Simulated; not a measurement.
# Ba2YO6Bi, PBE: a self-consistent calculation at fixed positions

Program: an electronic-structure code (development build), plane waves with its own PAW datasets. The cell is a known structure type with other elements put in, then strained and with its atoms displaced. It was generated, and needn't be a real material.

## Input

Lengths are in Å, energies in eV and positions fractional. Keys for the starting density, mixing and convergence are left out.

```yaml
crystal:
  lattice:
    - [0.098758, 4.330619, 4.370041]
    - [4.241177, 0.160983, 4.307817]
    - [4.334754, 4.36197, 0.067406]
  atoms:
    - { symbol: Ba, position: [0.21552, 0.240927, 0.285774] }
    - { symbol: Ba, position: [0.72475, 0.776956, 0.745463] }
    - { symbol: "Y", position: [0.517697, 0.496759, 0.523198] }
    - { symbol: O, position: [0.751695, 0.25774, 0.249364] }
    - { symbol: O, position: [0.217513, 0.782742, 0.263932] }
    - { symbol: O, position: [0.264982, 0.732515, 0.754199] }
    - { symbol: O, position: [0.7604, 0.276782, 0.730892] }
    - { symbol: O, position: [0.254861, 0.261359, 0.732205] }
    - { symbol: O, position: [0.742696, 0.782543, 0.244379] }
    - { symbol: Bi, position: [0.989978, 0.000343, 0.005762] }
kpoints:
  mp_grid: { grid: [4, 4, 4], shift: [0.5, 0.5, 0.5] }
magnetization:
  spin_polarized: false
scf:
  occupations: { method: fermi_dirac }
  lower_state_search: "off"
hamiltonian:
  pseudopotentials: { kind: paw }
  xc: pbe
basis:
  ecutwfc: 420
```

## Result

- Free energy: -31556.6102 eV per cell, -3155.6610 eV per atom (its zero depends on the PAW datasets)
- Energy extrapolated to zero smearing: -31556.6101 eV per cell
- Valence electrons: 82
- k-points at the start of the run: 32
- Spin: not polarised

Electrons near each atom are the smooth valence density's integral over a sphere (radii in Å: Ba 1.40, Y 1.40, O 0.95, Bi 1.40). The spheres may overlap, only waves up to 11 Å⁻¹ are summed, and the values aren't ionic charges.

| Atom | Electrons |
|---|---|
| Ba 1 | 7.37 |
| Ba 2 | 7.36 |
| Y 3 | 9.70 |
| O 4 | 5.67 |
| O 5 | 5.64 |
| O 6 | 5.71 |
| O 7 | 5.76 |
| O 8 | 5.63 |
| O 9 | 5.72 |
| Bi 10 | 13.12 |

Long-wave Fourier components of the smooth valence density, as the integral over the cell of the density times exp(-iG·r), in electrons:

| h k l | d, Å | Re | Im |
|---|---|---|---|
| 1 1 1 | 5.056 | 3.93 | 1.98 |
| 0 0 1 | 4.952 | 0.30 | 0.82 |
| 1 0 0 | 4.901 | 4.24 | 1.69 |
| 0 1 0 | 4.807 | 4.68 | -0.47 |
| 1 1 0 | 4.304 | 17.2 | -1.61 |
| 1 0 1 | 4.261 | 17.0 | -3.30 |
| 0 1 1 | 4.235 | 16.8 | -2.27 |
| 2 1 1 | 3.075 | 10.9 | 0.34 |
| 1 1 2 | 3.074 | 10.9 | -1.25 |
| 1 2 1 | 3.019 | 10.7 | -1.96 |
| 1 0 -1 | 3.018 | 10.3 | 4.32 |
| 0 1 -1 | 2.983 | 10.9 | 5.54 |
| 1 -1 0 | 2.938 | 10.5 | 1.17 |
| 2 1 2 | 2.625 | 2.78 | 2.47 |

This state isn't known to be the ground state.
